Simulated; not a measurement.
# Co4Cl8, PBE: a self-consistent calculation at fixed positions

Program: an electronic-structure code (development build), plane waves with its own PAW datasets. The cell is strained, with displaced atoms. It was generated, and needn't be a real material.

## Input

Lengths are in Å, energies in eV and positions fractional. Keys for the starting density, mixing and convergence are left out.

```yaml
crystal:
  lattice:
    - [3.531427, 6.128717, -0.010975]
    - [-3.534487, 6.130483, -0.017835]
    - [-1.761111, 1.008404, 5.796148]
  atoms:
    - { symbol: Co, position: [0.999707, 0.005843, 0.997634] }
    - { symbol: Co, position: [0.00186, 0.494164, 0.007153] }
    - { symbol: Co, position: [0.489101, 0.011707, 0.994187] }
    - { symbol: Co, position: [0.495039, 0.505064, 0.991603] }
    - { symbol: Cl, position: [0.113404, 0.263735, 0.736066] }
    - { symbol: Cl, position: [0.114644, 0.759731, 0.754381] }
    - { symbol: Cl, position: [0.622429, 0.236632, 0.753515] }
    - { symbol: Cl, position: [0.629238, 0.753392, 0.74474] }
    - { symbol: Cl, position: [0.380441, 0.243777, 0.261075] }
    - { symbol: Cl, position: [0.372647, 0.756607, 0.242174] }
    - { symbol: Cl, position: [0.882926, 0.236864, 0.256916] }
    - { symbol: Cl, position: [0.881329, 0.756714, 0.243491] }
kpoints:
  mp_grid: { grid: [3, 3, 3], shift: [0.5, 0.0, 0.5] }
magnetization:
  spin_polarized: false
scf:
  occupations: { method: fermi_dirac }
  lower_state_search: "off"
hamiltonian:
  pseudopotentials: { kind: paw }
  xc: pbe
basis:
  ecutwfc: 420
```

## Result

- Free energy: -29143.3157 eV per cell, -2428.6096 eV per atom (its zero depends on the PAW datasets)
- Energy extrapolated to zero smearing: -29142.9287 eV per cell
- Valence electrons: 124
- k-points at the start of the run: 14
- Spin: not polarised

Electrons near each atom are the smooth valence density's integral over a sphere (radii in Å: Co 1.39, Cl 1.28). The spheres may overlap, only waves up to 11 Å⁻¹ are summed, and the values aren't ionic charges.

| Atom | Electrons |
|---|---|
| Co 1 | 16.24 |
| Co 2 | 16.14 |
| Co 3 | 16.18 |
| Co 4 | 16.09 |
| Cl 5 | 6.14 |
| Cl 6 | 6.15 |
| Cl 7 | 6.16 |
| Cl 8 | 6.14 |
| Cl 9 | 6.14 |
| Cl 10 | 6.16 |
| Cl 11 | 6.14 |
| Cl 12 | 6.15 |

Long-wave Fourier components of the smooth valence density, as its integral over the cell times exp(-iG·r), in electrons:

| h k l | d, Å | Re | Im |
|---|---|---|---|
| 1 1 0 | 6.042 | -0.37 | 0.15 |
| 1 0 0 | 6.027 | 0.93 | -1.36 |
| 0 0 1 | 5.800 | 61.0 | 0.90 |
| 0 1 0 | 5.783 | 1.62 | -1.71 |
| 0 1 1 | 4.998 | -0.01 | -0.33 |
| 1 0 -1 | 4.598 | 0.70 | 0.12 |
| 1 1 1 | 4.589 | 0.45 | -0.12 |
| 1 1 -1 | 3.870 | 0.93 | -0.55 |
| 1 0 1 | 3.858 | -0.73 | -2.76 |
| 0 1 -1 | 3.553 | 0.07 | -0.50 |
| 2 1 0 | 3.537 | 0.01 | -0.58 |
| 1 2 0 | 3.389 | 0.79 | 2.14 |
| 1 -1 0 | 3.381 | -0.12 | 0.36 |
| 1 2 1 | 3.380 | -0.76 | 0.28 |

This state isn't known to be the ground state.
